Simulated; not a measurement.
# Eu4Zn4As6, PBE: a self-consistent calculation at fixed positions

Program: an electronic-structure code (development build), plane waves with its own PAW datasets. The cell is a slab in vacuum. It was generated, and needn't be a real material.

## Input

Lengths are in Å, energies in eV and positions fractional. Keys for the starting density, mixing and convergence are left out.

```yaml
crystal:
  lattice:
    - [9.768342, 0.0, 0.0]
    - [-1.470039, -8.34044, 0.0]
    - [0.0, 0.0, 12.06045]
  atoms:
    - { symbol: Eu, position: [0.397155, 0.776761, 0.316704] }
    - { symbol: Eu, position: [0.694255, 0.087593, 0.138341] }
    - { symbol: Eu, position: [0.966087, 0.734088, 0.027651] }
    - { symbol: Eu, position: [0.072457, 0.239601, 0.088301] }
    - { symbol: Zn, position: [0.732861, 0.680736, 0.240581] }
    - { symbol: Zn, position: [0.347687, 0.1709, 0.207874] }
    - { symbol: Zn, position: [0.660712, 0.4702, 0.030851] }
    - { symbol: Zn, position: [0.357752, 0.502017, 0.082641] }
    - { symbol: As, position: [0.918818, 0.937493, 0.257767] }
    - { symbol: As, position: [0.166584, 0.904865, 0.200751] }
    - { symbol: As, position: [0.248432, 0.417841, 0.277928] }
    - { symbol: As, position: [0.83852, 0.430297, 0.172123] }
    - { symbol: As, position: [0.466948, 0.238499, 0.020464] }
    - { symbol: As, position: [0.554327, 0.735335, 0.101336] }
kpoints:
  mp_grid: { grid: [2, 2, 1], shift: [0.5, 0.0, 0.0] }
magnetization:
  spin_polarized: false
scf:
  occupations: { method: gaussian, width: 0.0889 }
  lower_state_search: "off"
hamiltonian:
  pseudopotentials: { kind: paw }
  xc: pbe
basis:
  ecutwfc: 420
```

## Result

- Free energy: -77451.5834 eV per cell, -5532.2560 eV per atom (its zero depends on the PAW datasets)
- Energy extrapolated to zero smearing: -77451.3913 eV per cell
- Valence electrons: 206
- k-points at the start of the run: 2
- Spin: not polarised

Electrons near each atom are the smooth valence density's integral over a sphere (radii in Å: Eu 1.40, Zn 1.40, As 1.40). The spheres may overlap, only waves up to 11 Å⁻¹ are summed, and the values aren't ionic charges.

| Atom | Electrons |
|---|---|
| Eu 1 | 14.70 |
| Eu 2 | 14.69 |
| Eu 3 | 14.69 |
| Eu 4 | 14.69 |
| Zn 5 | 11.11 |
| Zn 6 | 11.14 |
| Zn 7 | 11.16 |
| Zn 8 | 11.10 |
| As 9 | 13.91 |
| As 10 | 13.98 |
| As 11 | 13.91 |
| As 12 | 14.00 |
| As 13 | 13.95 |
| As 14 | 14.02 |

Long-wave Fourier components of the smooth valence density, as its integral over the cell times exp(-iG·r), in electrons:

| h k l | d, Å | Re | Im |
|---|---|---|---|
| 0 0 1 | 12.060 | 93.2 | -136 |
| 1 0 0 | 9.620 | -9.85 | -1.23 |
| 0 1 0 | 8.340 | -7.45 | 5.42 |
| 1 0 1 | 7.521 | -12.1 | 16.2 |
| 1 0 -1 | 7.521 | 0.46 | 14.2 |
| 1 -1 0 | 6.925 | 28.5 | -6.39 |
| 0 1 1 | 6.860 | -3.74 | -19.6 |
| 0 1 -1 | 6.860 | -23.2 | -9.73 |
| 0 0 2 | 6.030 | -24.6 | -70.9 |
| 1 -1 1 | 6.005 | 23.5 | -37.4 |
| 1 -1 -1 | 6.005 | 6.13 | -2.54 |
| 1 1 0 | 5.822 | -1.20 | 0.78 |
| 1 1 1 | 5.243 | -10.6 | 7.63 |
| 1 1 -1 | 5.243 | 5.82 | 5.80 |

This state isn't known to be the ground state.
